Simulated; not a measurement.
# Zr2Cs4Cl12, a composed functional: a self-consistent calculation at fixed positions

Program: an electronic-structure code (development build), plane waves with its own PAW datasets. The cell is disordered. It was generated, and needn't be a real material.

## Input

Lengths are in Å, energies in eV and positions fractional. Keys for the starting density, mixing and convergence are left out.

```yaml
crystal:
  lattice:
    - [8.23063, 1.311669, 0.150858]
    - [-0.719915, 9.51411, -1.420713]
    - [-0.682745, -0.120083, 7.331144]
  atoms:
    - { symbol: Zr, position: [0.643831, 0.458593, 0.922998] }
    - { symbol: Zr, position: [0.418488, 0.802735, 0.9964] }
    - { symbol: Cs, position: [0.905587, 0.139965, 0.677829] }
    - { symbol: Cs, position: [0.39464, 0.126348, 0.512061] }
    - { symbol: Cs, position: [0.158594, 0.568569, 0.622041] }
    - { symbol: Cs, position: [0.645773, 0.595044, 0.451256] }
    - { symbol: Cl, position: [0.337173, 0.535654, 0.113507] }
    - { symbol: Cl, position: [0.712581, 0.074781, 0.232701] }
    - { symbol: Cl, position: [0.073878, 0.854437, 0.397456] }
    - { symbol: Cl, position: [0.468749, 0.296184, 0.152626] }
    - { symbol: Cl, position: [0.601667, 0.032667, 0.901428] }
    - { symbol: Cl, position: [0.026531, 0.863691, 0.913511] }
    - { symbol: Cl, position: [0.944323, 0.701039, 0.123697] }
    - { symbol: Cl, position: [0.076365, 0.437652, 0.165265] }
    - { symbol: Cl, position: [0.858097, 0.267944, 0.135488] }
    - { symbol: Cl, position: [0.040133, 0.069653, 0.239691] }
    - { symbol: Cl, position: [0.244285, 0.318549, 0.905246] }
    - { symbol: Cl, position: [0.272838, 0.09844, 0.051487] }
kpoints:
  mp_grid: { grid: [2, 2, 3], shift: [0.5, 0.0, 0.5] }
magnetization:
  spin_polarized: false
scf:
  occupations: { method: fermi_dirac, width: 0.0636 }
  lower_state_search: "off"
hamiltonian:
  pseudopotentials: { kind: paw }
  xc: { exchange: r2scan, correlation: pbe }
basis:
  ecutwfc: 500
```

## Result

- Free energy: -44137.2666 eV per cell, -2452.0704 eV per atom (its zero depends on the PAW datasets)
- Energy extrapolated to zero smearing: -44137.1368 eV per cell
- Valence electrons: 144
- k-points at the start of the run: 6
- Spin: not polarised

Electrons near each atom are the smooth valence density's integral over a sphere (radii in Å: Zr 1.40, Cs 1.40, Cl 1.28). The spheres may overlap, only waves up to 11 Å⁻¹ are summed, and the values aren't ionic charges.

| Atom | Electrons |
|---|---|
| Zr 1 | 9.61 |
| Zr 2 | 9.50 |
| Cs 3 | 6.70 |
| Cs 4 | 6.70 |
| Cs 5 | 6.69 |
| Cs 6 | 6.68 |
| Cl 7 | 6.22 |
| Cl 8 | 6.17 |
| Cl 9 | 6.19 |
| Cl 10 | 6.27 |
| Cl 11 | 6.22 |
| Cl 12 | 6.16 |
| Cl 13 | 6.12 |
| Cl 14 | 6.18 |
| Cl 15 | 6.15 |
| Cl 16 | 6.13 |
| Cl 17 | 6.32 |
| Cl 18 | 6.16 |

Long-wave Fourier components of the smooth valence density, as the integral over the cell of the density times exp(-iG·r), in electrons:

| h k l | d, Å | Re | Im |
|---|---|---|---|
| 0 1 0 | 9.507 | 2.27 | -10.8 |
| 1 0 0 | 8.292 | 1.34 | -8.47 |
| 0 0 1 | 7.259 | 34.9 | -16.8 |
| 1 1 0 | 6.471 | 10.5 | 6.35 |
| 0 1 -1 | 6.241 | -0.18 | -2.98 |
| 1 -1 0 | 6.049 | 2.39 | -4.32 |
| 1 0 -1 | 5.646 | -9.53 | 2.56 |
| 0 1 1 | 5.391 | -6.70 | -4.94 |
| 1 0 1 | 5.294 | -9.22 | -9.62 |
| 1 1 -1 | 5.246 | -1.57 | -0.66 |
| 1 -1 1 | 4.762 | -4.85 | 1.22 |
| 0 2 0 | 4.753 | 7.32 | -9.61 |
| 1 -1 -1 | 4.540 | 0.12 | 4.20 |
| 1 1 1 | 4.500 | 3.35 | -3.82 |

This state isn't known to be the ground state.
